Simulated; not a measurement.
# FeSnCu2S4, PBE: a self-consistent calculation at fixed positions

Program: an electronic-structure code (development build), plane waves with its own PAW datasets. The cell matches entry 1011151 of the Crystallography Open Database, at 0.996 times its volume per atom.

## Input

Lengths are in Å, energies in eV and positions fractional. Keys for the starting density, mixing and convergence are left out.

```yaml
crystal:
  lattice:
    - [0.0, 5.453414, 0.0]
    - [5.453414, 0.0, 0.0]
    - [2.726707, 2.726707, -5.356031]
  atoms:
    - { symbol: Fe, position: [0.0, 0.0, 0.0] }
    - { symbol: Sn, position: [0.5, 0.5, 0.0] }
    - { symbol: Cu, position: [0.25, 0.75, 0.5] }
    - { symbol: Cu, position: [0.75, 0.25, 0.5] }
    - { symbol: S, position: [0.377, 0.377, 0.736] }
    - { symbol: S, position: [0.623, 0.113, 0.264] }
    - { symbol: S, position: [0.887, 0.887, 0.736] }
    - { symbol: S, position: [0.113, 0.623, 0.264] }
kpoints:
  mp_grid: { grid: [4, 4, 4], shift: [0.0, 0.0, 0.5] }
magnetization:
  spin_polarized: true
  magnetic_field: -4.18
scf:
  occupations: { method: gaussian, width: 0.0982 }
hamiltonian:
  pseudopotentials: { kind: paw }
  xc: pbe
basis:
  ecutwfc: 420
```

## Result

- Free energy: -27365.8833 eV per cell, -3420.7354 eV per atom (its zero depends on the PAW datasets)
- Energy extrapolated to zero smearing: -27365.8789 eV per cell
- Valence electrons: 92
- k-points at the start of the run: 11
- Spin: collinear
- Total spin moment of the cell: about -4.0 μB

Electrons near each atom are the smooth valence density's integral over a sphere (radii in Å: Fe 1.40, Sn 1.40, Cu 1.40, S 1.32). The spheres may overlap, only waves up to 11 Å⁻¹ are summed, and the values aren't ionic charges. The spin moments are the program's own, from other spheres that don't overlap.

| Atom | Electrons | Spin moment, μB |
|---|---|---|
| Fe 1 | 15.41 | -3.10 |
| Sn 2 | 12.40 | 0.00 |
| Cu 3 | 18.77 | -0.10 |
| Cu 4 | 18.77 | -0.10 |
| S 5 | 5.47 | -0.06 |
| S 6 | 5.47 | -0.06 |
| S 7 | 5.47 | -0.06 |
| S 8 | 5.47 | -0.06 |

Long-wave Fourier components of the smooth valence density, as its integral over the cell times exp(-iG·r), in electrons:

| h k l | d, Å | Re | Im |
|---|---|---|---|
| 0 0 1 | 5.356 | -10.8 | 0.00 |
| 0 1 0 | 4.860 | 3.25 | 0.00 |
| 0 1 1 | 4.860 | 3.25 | 0.00 |
| 1 0 0 | 4.860 | 3.25 | 0.00 |
| 1 0 1 | 4.860 | 3.25 | 0.00 |
| 1 1 1 | 3.856 | -9.59 | 0.00 |
| 1 -1 0 | 3.856 | -9.59 | 0.00 |
| 1 1 0 | 3.129 | 49.6 | 11.2 |
| 1 1 2 | 3.129 | 49.6 | -11.2 |
| 1 -1 1 | 3.129 | 49.6 | 11.2 |
| 1 -1 -1 | 3.129 | 49.6 | -11.2 |
| 0 1 2 | 2.987 | 3.02 | 0.00 |
| 0 1 -1 | 2.987 | 3.02 | 0.00 |
| 1 0 2 | 2.987 | 3.02 | 0.00 |

This state isn't known to be the ground state.
